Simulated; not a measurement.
# GeCs2F6, a composed functional: a self-consistent calculation at fixed positions

Program: an electronic-structure code (development build), plane waves with its own PAW datasets. The cell is a known structure type with other elements put in, at an estimated volume, with no exact symmetry. It was generated, and needn't be a real material.

## Input

Lengths are in Å, energies in eV and positions fractional. Keys for the starting density, mixing and convergence are left out.

```yaml
crystal:
  lattice:
    - [-0.07604622, 4.49552748, 4.4945947]
    - [4.5329033, -0.20375202, 4.6223015]
    - [4.53935595, 4.62968693, -0.21020567]
  atoms:
    - { symbol: Ge, position: [0.007556, 0.989581, 0.033223] }
    - { symbol: Cs, position: [0.238801, 0.239181, 0.238559] }
    - { symbol: Cs, position: [0.748129, 0.751244, 0.754555] }
    - { symbol: F, position: [0.783837, 0.221616, 0.208025] }
    - { symbol: F, position: [0.188617, 0.788439, 0.239642] }
    - { symbol: F, position: [0.164045, 0.806236, 0.812638] }
    - { symbol: F, position: [0.802891, 0.214088, 0.79407] }
    - { symbol: F, position: [0.180055, 0.194541, 0.812088] }
    - { symbol: F, position: [0.78887, 0.780346, 0.220124] }
kpoints:
  mp_grid: { grid: [4, 4, 4], shift: [0.0, 0.0, 0.0] }
magnetization:
  spin_polarized: false
scf:
  occupations: { method: fermi_dirac }
  lower_state_search: "off"
hamiltonian:
  pseudopotentials: { kind: paw }
  xc:
    exchange: { pbe: { weight: 1.0, kappa: 0.878, mu: 0.2384 } }
    correlation: pbe
basis:
  ecutwfc: 420
```

## Result

- Free energy: -20556.1348 eV per cell, -2284.0150 eV per atom (its zero depends on the PAW datasets)
- Energy extrapolated to zero smearing: -20556.1348 eV per cell
- Valence electrons: 74
- k-points at the start of the run: 36
- Spin: not polarised

Electrons near each atom are the smooth valence density's integral over a sphere (radii in Å: Ge 1.40, Cs 1.40, F 0.96). The spheres may overlap, only waves up to 11 Å⁻¹ are summed, and the values aren't ionic charges.

| Atom | Electrons |
|---|---|
| Ge 1 | 14.18 |
| Cs 2 | 6.69 |
| Cs 3 | 6.68 |
| F 4 | 6.69 |
| F 5 | 6.71 |
| F 6 | 6.70 |
| F 7 | 6.67 |
| F 8 | 6.73 |
| F 9 | 6.67 |

Long-wave Fourier components of the smooth valence density, as its integral over the cell times exp(-iG·r), in electrons:

| h k l | d, Å | Re | Im |
|---|---|---|---|
| 0 0 1 | 5.480 | 22.4 | -3.23 |
| 0 1 0 | 5.470 | 22.3 | 0.67 |
| 1 0 0 | 5.278 | 25.8 | 0.96 |
| 1 1 1 | 5.162 | 20.8 | -2.14 |
| 1 0 1 | 4.655 | 14.6 | -1.41 |
| 1 1 0 | 4.654 | 15.6 | -1.21 |
| 0 1 1 | 4.573 | 15.5 | -2.28 |
| 0 1 -1 | 3.417 | 8.38 | -0.34 |
| 1 0 -1 | 3.293 | 10.4 | -0.61 |
| 1 -1 0 | 3.289 | 9.90 | -3.42 |
| 1 1 2 | 3.236 | 7.42 | -0.80 |
| 1 2 1 | 3.232 | 8.37 | -2.14 |
| 2 1 1 | 3.178 | 9.24 | -0.41 |
| 1 1 -1 | 2.870 | 5.94 | 0.41 |

This state isn't known to be the ground state.
